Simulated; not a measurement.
# Ba4Mg8, r2SCAN: a self-consistent calculation at fixed positions

Program: an electronic-structure code (development build), plane waves with its own PAW datasets. The cell is strained, with displaced atoms. It was generated, and needn't be a real material.

## Input

Lengths are in Å, energies in eV and positions fractional. Keys for the starting density, mixing and convergence are left out.

```yaml
crystal:
  lattice:
    - [6.376514, 0.071531, 0.010005]
    - [-3.126309, 5.704234, -0.045788]
    - [0.015899, -0.074842, 11.08364]
  atoms:
    - { symbol: Ba, position: [0.652128, 0.320324, 0.060769] }
    - { symbol: Ba, position: [0.321521, 0.639713, 0.551523] }
    - { symbol: Ba, position: [0.673092, 0.334954, 0.436402] }
    - { symbol: Ba, position: [0.323447, 0.653628, 0.950559] }
    - { symbol: Mg, position: [0.165674, 0.309445, 0.263038] }
    - { symbol: Mg, position: [0.83569, 0.167063, 0.735377] }
    - { symbol: Mg, position: [0.701848, 0.86045, 0.244513] }
    - { symbol: Mg, position: [0.849705, 0.688355, 0.756589] }
    - { symbol: Mg, position: [0.149884, 0.819473, 0.247483] }
    - { symbol: Mg, position: [0.316848, 0.164366, 0.732172] }
    - { symbol: Mg, position: [0.996852, 0.019645, 0.002859] }
    - { symbol: Mg, position: [0.977448, 0.994899, 0.500515] }
kpoints:
  mp_grid: { grid: [3, 3, 2], shift: [0.5, 0.5, 0.5] }
magnetization:
  spin_polarized: false
scf:
  occupations: { method: cold, width: 0.0198 }
  lower_state_search: "off"
hamiltonian:
  pseudopotentials: { kind: paw }
  xc: r2scan
basis:
  ecutwfc: 500
```

## Result

- Free energy: -39269.6217 eV per cell, -3272.4685 eV per atom (its zero depends on the PAW datasets)
- Energy extrapolated to zero smearing: -39269.6218 eV per cell
- Valence electrons: 120
- k-points at the start of the run: 9
- Spin: not polarised

Electrons near each atom are the smooth valence density's integral over a sphere (radii in Å: Ba 1.40, Mg 1.40). The spheres may overlap, only waves up to 11 Å⁻¹ are summed, and the values aren't ionic charges.

| Atom | Electrons |
|---|---|
| Ba 1 | 7.37 |
| Ba 2 | 7.37 |
| Ba 3 | 7.37 |
| Ba 4 | 7.36 |
| Mg 5 | 8.83 |
| Mg 6 | 8.79 |
| Mg 7 | 8.82 |
| Mg 8 | 8.78 |
| Mg 9 | 8.80 |
| Mg 10 | 8.79 |
| Mg 11 | 8.80 |
| Mg 12 | 8.83 |

Long-wave Fourier components of the smooth valence density, as its integral over the cell times exp(-iG·r), in electrons:

| h k l | d, Å | Re | Im |
|---|---|---|---|
| 0 0 1 | 11.083 | -1.78 | -1.47 |
| 0 1 0 | 5.739 | 14.3 | -2.57 |
| 1 0 0 | 5.626 | 17.3 | 1.12 |
| 0 0 2 | 5.541 | -13.7 | -2.65 |
| 1 -1 0 | 5.522 | 15.6 | 2.28 |
| 0 1 -1 | 5.125 | -5.24 | 2.44 |
| 0 1 1 | 5.067 | 5.91 | 0.71 |
| 1 0 -1 | 5.025 | 3.96 | 0.09 |
| 1 0 1 | 5.009 | -5.68 | -0.37 |
| 1 -1 1 | 4.961 | 4.83 | -0.66 |
| 1 -1 -1 | 4.924 | -6.04 | -0.70 |
| 0 1 -2 | 4.014 | -1.22 | 2.78 |
| 0 1 2 | 3.959 | -4.48 | -3.70 |
| 1 0 -2 | 3.956 | -3.31 | -1.36 |

This state isn't known to be the ground state.
